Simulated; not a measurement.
# CeGe, PBE: a self-consistent calculation at fixed positions

Program: an electronic-structure code (development build), plane waves with its own PAW datasets. The cell is a known structure type with other elements put in, at an estimated volume. It was generated, and needn't be a real material.

## Input

Lengths are in Å, energies in eV and positions fractional. Keys for the starting density, mixing and convergence are left out.

```yaml
crystal:
  lattice:
    - [0.0, 3.069403, 3.069403]
    - [3.069403, 0.0, 3.069403]
    - [3.069403, 3.069403, 0.0]
  atoms:
    - { symbol: Ce, position: [0.0, 0.0, 0.0] }
    - { symbol: Ge, position: [0.5, 0.5, 0.5] }
kpoints:
  mp_grid: { grid: [5, 5, 5], shift: [0.0, 0.0, 0.0] }
magnetization:
  spin_polarized: false
scf:
  occupations: { method: gaussian, width: 0.0167 }
  lower_state_search: "off"
hamiltonian:
  pseudopotentials: { kind: paw }
  xc: pbe
basis:
  ecutwfc: 420
```

## Result

- Free energy: -10871.8112 eV per cell, -5435.9056 eV per atom (its zero depends on the PAW datasets)
- Energy extrapolated to zero smearing: -10871.8111 eV per cell
- Valence electrons: 26
- k-points at the start of the run: 10
- Spin: not polarised

Electrons near each atom are the smooth valence density's integral over a sphere (radii in Å: Ce 1.40, Ge 1.40). The spheres may overlap, only waves up to 11 Å⁻¹ are summed, and the values aren't ionic charges.

| Atom | Electrons |
|---|---|
| Ce 1 | 9.17 |
| Ge 2 | 12.96 |

Long-wave Fourier components of the smooth valence density, as the integral over the cell of the density times exp(-iG·r), in electrons:

| h k l | d, Å | Re | Im |
|---|---|---|---|
| 0 0 1 | 3.544 | -4.84 | 0.00 |
| 0 1 0 | 3.544 | -4.84 | 0.00 |
| 1 0 0 | 3.544 | -4.84 | 0.00 |
| 1 1 1 | 3.544 | -4.84 | 0.00 |
| 0 1 1 | 3.069 | 14.5 | 0.00 |
| 1 0 1 | 3.069 | 14.5 | 0.00 |
| 1 1 0 | 3.069 | 14.5 | 0.00 |
| 0 1 -1 | 2.170 | 9.83 | 0.00 |
| 1 0 -1 | 2.170 | 9.83 | 0.00 |
| 1 1 2 | 2.170 | 9.83 | 0.00 |
| 1 2 1 | 2.170 | 9.83 | 0.00 |
| 1 -1 0 | 2.170 | 9.83 | 0.00 |
| 2 1 1 | 2.170 | 9.83 | 0.00 |
| 0 1 2 | 1.851 | -5.75 | 0.00 |

This state isn't known to be the ground state. Spin polarisation was switched off, and a magnetic state may lie much lower.
